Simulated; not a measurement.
# Fe2Br2O2, r2SCAN: a self-consistent calculation at fixed positions

Program: an electronic-structure code (development build), plane waves with its own PAW datasets. The cell is a known structure type with other elements put in, at an estimated volume. It was generated, and needn't be a real material.

## Input

Lengths are in Å, energies in eV and positions fractional. Keys for the starting density, mixing and convergence are left out.

```yaml
crystal:
  lattice:
    - [3.921622, 0.0, 0.0]
    - [0.0, 8.213619, 0.0]
    - [0.0, 0.0, 3.425713]
  atoms:
    - { symbol: Fe, position: [0.25, 0.11568, 0.75] }
    - { symbol: Fe, position: [0.75, 0.88432, 0.25] }
    - { symbol: Br, position: [0.25, 0.33003, 0.25] }
    - { symbol: Br, position: [0.75, 0.66997, 0.75] }
    - { symbol: O, position: [0.25, 0.95168, 0.25] }
    - { symbol: O, position: [0.75, 0.04832, 0.75] }
kpoints:
  mp_grid: { grid: [5, 3, 5], shift: [0.0, 0.5, 0.5] }
magnetization:
  spin_polarized: false
scf:
  occupations: { method: fermi_dirac, width: 0.0142 }
  lower_state_search: "off"
hamiltonian:
  pseudopotentials: { kind: paw }
  xc: r2scan
basis:
  ecutwfc: 500
```

## Result

- Free energy: -15692.4180 eV per cell, -2615.4030 eV per atom (its zero depends on the PAW datasets)
- Energy extrapolated to zero smearing: -15692.4125 eV per cell
- Valence electrons: 58
- k-points at the start of the run: 18
- Spin: not polarised

Electrons near each atom are the smooth valence density's integral over a sphere (radii in Å: Fe 1.40, Br 1.40, O 0.95). The spheres may overlap, only waves up to 11 Å⁻¹ are summed, and the values aren't ionic charges.

| Atom | Electrons |
|---|---|
| Fe 1 | 15.54 |
| Fe 2 | 15.54 |
| Br 3 | 6.07 |
| Br 4 | 6.07 |
| O 5 | 5.58 |
| O 6 | 5.58 |

Long-wave Fourier components of the smooth valence density, as its integral over the cell times exp(-iG·r), in electrons:

| h k l | d, Å | Re | Im |
|---|---|---|---|
| 0 1 0 | 8.214 | 27.6 | 0.00 |
| 0 2 0 | 4.107 | 6.71 | 0.00 |
| 1 1 0 | 3.539 | -19.8 | 0.00 |
| 1 -1 0 | 3.539 | 19.8 | 0.00 |
| 0 1 1 | 3.162 | 12.7 | 0.00 |
| 0 1 -1 | 3.162 | -12.7 | 0.00 |
| 1 2 0 | 2.836 | -12.7 | 0.00 |
| 1 -2 0 | 2.836 | 12.7 | 0.00 |
| 0 3 0 | 2.738 | -2.53 | 0.00 |
| 0 2 1 | 2.631 | 28.9 | 0.00 |
| 0 2 -1 | 2.631 | -28.9 | 0.00 |
| 1 0 1 | 2.580 | 8.67 | 0.00 |
| 1 0 -1 | 2.580 | -8.67 | 0.00 |
| 1 1 1 | 2.461 | 9.37 | 0.00 |

This state isn't known to be the ground state.
